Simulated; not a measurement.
# CmO2, r2SCAN +U with spin-orbit coupling: a self-consistent calculation at fixed positions

Program: an electronic-structure code (development build), plane waves with its own PAW datasets. The cell is a known structure type with other elements put in, at an estimated volume, with no exact symmetry. It was generated, and needn't be a real material.

## Input

Lengths are in Å, energies in eV and positions fractional. Keys for the starting density, mixing and convergence are left out.

```yaml
crystal:
  lattice:
    - [0.0, 2.68707266, 2.68707266]
    - [2.68707266, 0.0, 2.68707266]
    - [2.68707266, 2.68707266, 0.0]
  atoms:
    - { symbol: Cm, position: [0.983632923, 0.012303127, 0.008166939] }
    - { symbol: O, position: [0.229693875, 0.239051544, 0.273124845] }
    - { symbol: O, position: [0.764408043, 0.753340198, 0.727228179] }
kpoints:
  mp_grid: { grid: [6, 6, 6], shift: [0.0, 0.0, 0.0] }
magnetization:
  noncollinear: true
  spin_orbit: true
scf:
  occupations: { method: fermi_dirac }
hamiltonian:
  pseudopotentials: { kind: paw_fr }
  xc: r2scan
  hubbard:
    projectors: all-electron-ortho-atomic
    sites: [{ species: Cm, l: f, u_eff: 3.96 }]
basis:
  ecutwfc: 500
```

## Result

- Free energy: -17311.0184 eV per cell, -5770.3395 eV per atom (its zero depends on the PAW datasets)
- Energy extrapolated to zero smearing: -17311.0184 eV per cell
- Valence electrons: 30
- k-points at the start of the run: 112
- Spin: spinor wavefunctions, with every site's spin moment under 0.01 μB

Electrons near each atom are the smooth valence density's integral over a sphere (radii in Å: Cm 1.40, O 0.95). The spheres may overlap, only waves up to 11 Å⁻¹ are summed, and the values aren't ionic charges.

| Atom | Electrons |
|---|---|
| Cm 1 | 15.33 |
| O 2 | 5.76 |
| O 3 | 5.77 |

Eigenvalues of the Hubbard occupation matrices (spin and orbital together):

- Cm 1 5f: 0.05 0.05 0.07 0.07 0.07 0.07 0.15 0.15 1.00 1.00 1.00 1.00 1.00 1.00

Long-wave Fourier components of the smooth valence density, as the integral over the cell of the density times exp(-iG·r), in electrons:

| h k l | d, Å | Re | Im |
|---|---|---|---|
| 0 0 1 | 3.103 | 8.42 | -0.50 |
| 0 1 0 | 3.103 | 10.2 | -0.74 |
| 1 0 0 | 3.103 | 10.7 | 1.02 |
| 1 1 1 | 3.103 | 9.68 | -0.25 |
| 0 1 1 | 2.687 | -0.15 | -1.27 |
| 1 0 1 | 2.687 | -0.13 | 0.28 |
| 1 1 0 | 2.687 | -0.03 | -0.14 |
| 0 1 -1 | 1.900 | 10.4 | 0.01 |
| 1 0 -1 | 1.900 | 10.2 | 0.85 |
| 1 1 2 | 1.900 | 10.4 | -0.14 |
| 1 2 1 | 1.900 | 10.4 | -0.13 |
| 1 -1 0 | 1.900 | 10.4 | 0.84 |
| 2 1 1 | 1.900 | 10.4 | 0.71 |
| 0 1 2 | 1.620 | 4.27 | -0.56 |

A later search on this cell and these settings reached a state 1169 meV per atom lower, so the state above isn't the ground state. An open f shell has many self-consistent states, and a run often ends in a higher one.
